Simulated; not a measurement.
# Sr2MnO4, r2SCAN +U: a self-consistent calculation at fixed positions

Program: an electronic-structure code (development build), plane waves with its own PAW datasets. The cell matches entry 1008125 of the Crystallography Open Database, at 0.995 times its volume per atom.

## Input

Lengths are in Å, energies in eV and positions fractional. Keys for the starting density, mixing and convergence are left out.

```yaml
crystal:
  lattice:
    - [-1.89018335, 1.89018335, 6.23705601]
    - [1.89018335, -1.89018335, 6.23705601]
    - [1.89018335, 1.89018335, -6.23705601]
  atoms:
    - { symbol: Sr, position: [0.356, 0.356, 0.0] }
    - { symbol: Sr, position: [0.644, 0.644, 0.0] }
    - { symbol: Mn, position: [0.0, 0.0, 0.0] }
    - { symbol: O, position: [0.5, 0.0, 0.5] }
    - { symbol: O, position: [0.0, 0.5, 0.5] }
    - { symbol: O, position: [0.157, 0.157, 0.0] }
    - { symbol: O, position: [0.843, 0.843, 0.0] }
kpoints:
  mp_grid: { grid: [5, 5, 7], shift: [0.0, 0.0, 0.0] }
magnetization:
  spin_polarized: true
scf:
  occupations: { method: methfessel_paxton, width: 0.1618 }
hamiltonian:
  pseudopotentials: { kind: paw }
  xc: r2scan
  hubbard:
    projectors: all-electron-ortho-atomic
    sites: [{ species: Mn, l: d, u_eff: 4.75 }]
basis:
  ecutwfc: 500
```

## Result

- Free energy: -13294.4314 eV per cell, -1899.2045 eV per atom (its zero depends on the PAW datasets)
- Energy extrapolated to zero smearing: -13294.4340 eV per cell
- Valence electrons: 59
- k-points at the start of the run: 54
- Spin: collinear
- Total spin moment of the cell: about 3.0 μB

Electrons near each atom are the smooth valence density's integral over a sphere (radii in Å: Sr 1.40, Mn 1.40, O 0.95). The spheres may overlap, only waves up to 11 Å⁻¹ are summed, and the values aren't ionic charges. The spin moments are the program's own, from other spheres that don't overlap.

| Atom | Electrons | Spin moment, μB |
|---|---|---|
| Sr 1 | 8.13 | 0.00 |
| Sr 2 | 8.13 | 0.00 |
| Mn 3 | 15.66 | 2.88 |
| O 4 | 5.81 | -0.07 |
| O 5 | 5.81 | -0.07 |
| O 6 | 5.69 | -0.09 |
| O 7 | 5.69 | -0.09 |

Eigenvalues of the Hubbard occupation matrices (spin up; spin down):

- Mn 3 3d: 0.52 0.59 0.99 1.00 1.00; 0.10 0.10 0.11 0.26 0.28

Long-wave Fourier components of the smooth valence density, as its integral over the cell times exp(-iG·r), in electrons:

| h k l | d, Å | Re | Im |
|---|---|---|---|
| 1 1 -1 | 6.237 | 16.5 | 0.00 |
| 0 1 -1 | 3.618 | 9.69 | 0.00 |
| 0 1 0 | 3.618 | 9.69 | 0.00 |
| 1 0 0 | 3.618 | 9.69 | 0.00 |
| 1 0 -1 | 3.618 | 9.69 | 0.00 |
| 2 2 -2 | 3.119 | 4.36 | 0.00 |
| 1 2 -2 | 2.797 | 8.87 | 0.00 |
| 1 2 -1 | 2.797 | 8.87 | 0.00 |
| 2 1 -1 | 2.797 | 8.87 | 0.00 |
| 2 1 -2 | 2.797 | 8.87 | 0.00 |
| 0 0 1 | 2.673 | 17.5 | 0.00 |
| 1 -1 0 | 2.673 | 17.5 | 0.00 |
| 0 2 -1 | 2.457 | -3.69 | 0.00 |
| 1 1 0 | 2.457 | -3.69 | 0.00 |

This state isn't known to be the ground state.
